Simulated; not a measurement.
# Mo2Rb4O8, PBEsol: a self-consistent calculation at fixed positions

Program: an electronic-structure code (development build), plane waves with its own PAW datasets. The cell is strained, with displaced atoms. It was generated, and needn't be a real material.

## Input

Lengths are in Å, energies in eV and positions fractional. Keys for the starting density, mixing and convergence are left out.

```yaml
crystal:
  lattice:
    - [-0.00241, 6.326353, -0.00965]
    - [6.458905, -3.165647, -0.001994]
    - [3.425856, 0.009603, -7.149641]
  atoms:
    - { symbol: Mo, position: [0.166235, 0.352688, 0.780993] }
    - { symbol: Mo, position: [0.815536, 0.645469, 0.21827] }
    - { symbol: Rb, position: [0.525096, 0.036397, 0.76107] }
    - { symbol: Rb, position: [0.464277, 0.935379, 0.244632] }
    - { symbol: O, position: [0.326281, 0.664967, 0.612063] }
    - { symbol: O, position: [0.67516, 0.344959, 0.380063] }
    - { symbol: O, position: [0.069813, 0.157793, 0.641567] }
    - { symbol: O, position: [0.932341, 0.836736, 0.350724] }
    - { symbol: Rb, position: [0.832712, 0.716924, 0.719041] }
    - { symbol: Rb, position: [0.174644, 0.310917, 0.279215] }
    - { symbol: O, position: [0.371151, 0.266116, 0.941881] }
    - { symbol: O, position: [0.102075, 0.738383, 0.056441] }
    - { symbol: O, position: [0.595252, 0.715254, 0.078673] }
    - { symbol: O, position: [0.918469, 0.301623, 0.906874] }
kpoints:
  mp_grid: { grid: [3, 3, 3], shift: [0.0, 0.0, 0.0] }
magnetization:
  spin_polarized: false
scf:
  occupations: { method: fermi_dirac }
  lower_state_search: "off"
hamiltonian:
  pseudopotentials: { kind: paw }
  xc: pbesol
basis:
  ecutwfc: 420
```

## Result

- Free energy: -27156.2164 eV per cell, -1939.7297 eV per atom (its zero depends on the PAW datasets)
- Energy extrapolated to zero smearing: -27156.2164 eV per cell
- Valence electrons: 112
- k-points at the start of the run: 14
- Spin: not polarised

Electrons near each atom are the smooth valence density's integral over a sphere (radii in Å: Mo 1.40, Rb 1.40, O 0.95). The spheres may overlap, only waves up to 11 Å⁻¹ are summed, and the values aren't ionic charges.

| Atom | Electrons |
|---|---|
| Mo 1 | 13.72 |
| Mo 2 | 13.39 |
| Rb 3 | 7.47 |
| Rb 4 | 7.48 |
| O 5 | 5.59 |
| O 6 | 5.63 |
| O 7 | 5.54 |
| O 8 | 5.55 |
| Rb 9 | 7.48 |
| Rb 10 | 7.49 |
| O 11 | 5.53 |
| O 12 | 5.55 |
| O 13 | 5.58 |
| O 14 | 5.78 |

Long-wave Fourier components of the smooth valence density, as its integral over the cell times exp(-iG·r), in electrons:

| h k l | d, Å | Re | Im |
|---|---|---|---|
| 0 0 1 | 7.146 | 7.78 | 0.12 |
| 0 1 1 | 5.947 | 16.0 | 1.67 |
| 0 1 0 | 5.821 | -8.56 | 1.98 |
| 1 -1 0 | 5.563 | 10.3 | 1.39 |
| 1 0 0 | 5.554 | 9.13 | -1.70 |
| 1 0 1 | 4.911 | 13.5 | 1.59 |
| 1 -1 -1 | 4.902 | 18.4 | 1.10 |
| 1 -1 1 | 4.011 | -19.4 | -2.49 |
| 1 0 -1 | 3.998 | -16.2 | -4.19 |
| 0 1 2 | 3.887 | 24.5 | -1.11 |
| 0 1 -1 | 3.782 | -20.6 | -1.00 |
| 0 0 2 | 3.573 | -25.0 | 0.53 |
| 1 -2 -1 | 3.542 | -14.4 | -1.07 |
| 1 1 1 | 3.541 | -13.5 | -1.91 |

This state isn't known to be the ground state.
